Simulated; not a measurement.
# F6CoSn, r2SCAN +U: a self-consistent calculation at fixed positions

Program: an electronic-structure code (development build), plane waves with its own PAW datasets. The cell is strained, with displaced atoms. It was generated, and needn't be a real material. It carries a charge of +1 e.

## Input

Lengths are in Å, energies in eV and positions fractional. Keys for the starting density, mixing and convergence are left out.

```yaml
crystal:
  lattice:
    - [5.102512, 0.027676, 0.050151]
    - [-2.527288, 4.378079, -0.100079]
    - [0.028719, -3.00513, 4.41113]
  atoms:
    - { symbol: F, position: [0.451084, 0.227363, 0.235189] }
    - { symbol: F, position: [0.043174, 0.438797, 0.234235] }
    - { symbol: F, position: [0.77872, 0.753841, 0.269217] }
    - { symbol: F, position: [0.600739, 0.761355, 0.744012] }
    - { symbol: F, position: [0.969877, 0.529464, 0.747194] }
    - { symbol: F, position: [0.212104, 0.175394, 0.74149] }
    - { symbol: Co, position: [0.519319, 0.025524, 0.510893] }
    - { symbol: Sn, position: [0.000378, 0.971393, 0.998813] }
kpoints:
  mp_grid: { grid: [4, 5, 4], shift: [0.5, 0.5, 0.5] }
magnetization:
  spin_polarized: true
scf:
  occupations: { method: fermi_dirac }
hamiltonian:
  pseudopotentials: { kind: paw }
  xc: r2scan
  hubbard:
    projectors: all-electron-ortho-atomic
    sites: [{ species: Co, l: d, u_eff: 4.8 }]
total_charge: 1
basis:
  ecutwfc: 500
```

## Result

- Free energy: -16032.1117 eV per cell, -2004.0140 eV per atom (its zero depends on the PAW datasets)
- Energy extrapolated to zero smearing: -16032.0593 eV per cell
- Valence electrons: 72
- k-points at the start of the run: 40
- Spin: collinear
- Total spin moment of the cell: about 4.0 μB

Electrons near each atom are the smooth valence density's integral over a sphere (radii in Å: F 0.96, Co 1.39, Sn 1.40). The spheres may overlap, only waves up to 11 Å⁻¹ are summed, and the values aren't ionic charges. The spin moments are the program's own, from other spheres that don't overlap.

| Atom | Electrons | Spin moment, μB |
|---|---|---|
| F 1 | 6.65 | 0.16 |
| F 2 | 6.71 | 0.05 |
| F 3 | 6.52 | 0.38 |
| F 4 | 6.72 | 0.09 |
| F 5 | 6.78 | 0.03 |
| F 6 | 6.60 | 0.28 |
| Co 7 | 15.44 | 2.78 |
| Sn 8 | 12.86 | 0.00 |

Eigenvalues of the Hubbard occupation matrices (spin up; spin down):

- Co 7 3d: 1.00 1.00 1.00 1.00 1.00; 0.01 0.04 0.05 0.94 0.99

Long-wave Fourier components of the smooth valence density, as the integral over the cell of the density times exp(-iG·r), in electrons:

| h k l | d, Å | Re | Im |
|---|---|---|---|
| 0 0 1 | 4.359 | -4.16 | 1.21 |
| 0 1 -1 | 4.206 | -0.44 | -0.37 |
| 1 0 0 | 4.198 | -0.14 | 3.00 |
| 1 -1 0 | 4.118 | 1.45 | -3.97 |
| 1 -1 1 | 3.705 | 16.3 | -0.76 |
| 1 0 -1 | 3.669 | 18.9 | -2.98 |
| 0 1 0 | 3.587 | 14.6 | -0.97 |
| 0 1 -2 | 2.667 | 27.6 | 0.61 |
| 1 0 1 | 2.631 | 21.4 | -1.76 |
| 1 -1 -1 | 2.579 | 20.9 | -1.33 |
| 1 1 -1 | 2.551 | 6.41 | -0.60 |
| 2 -1 0 | 2.551 | 5.75 | 1.36 |
| 1 -2 1 | 2.526 | 5.08 | 3.99 |
| 1 -1 2 | 2.282 | -8.52 | 2.31 |

This state isn't known to be the ground state.
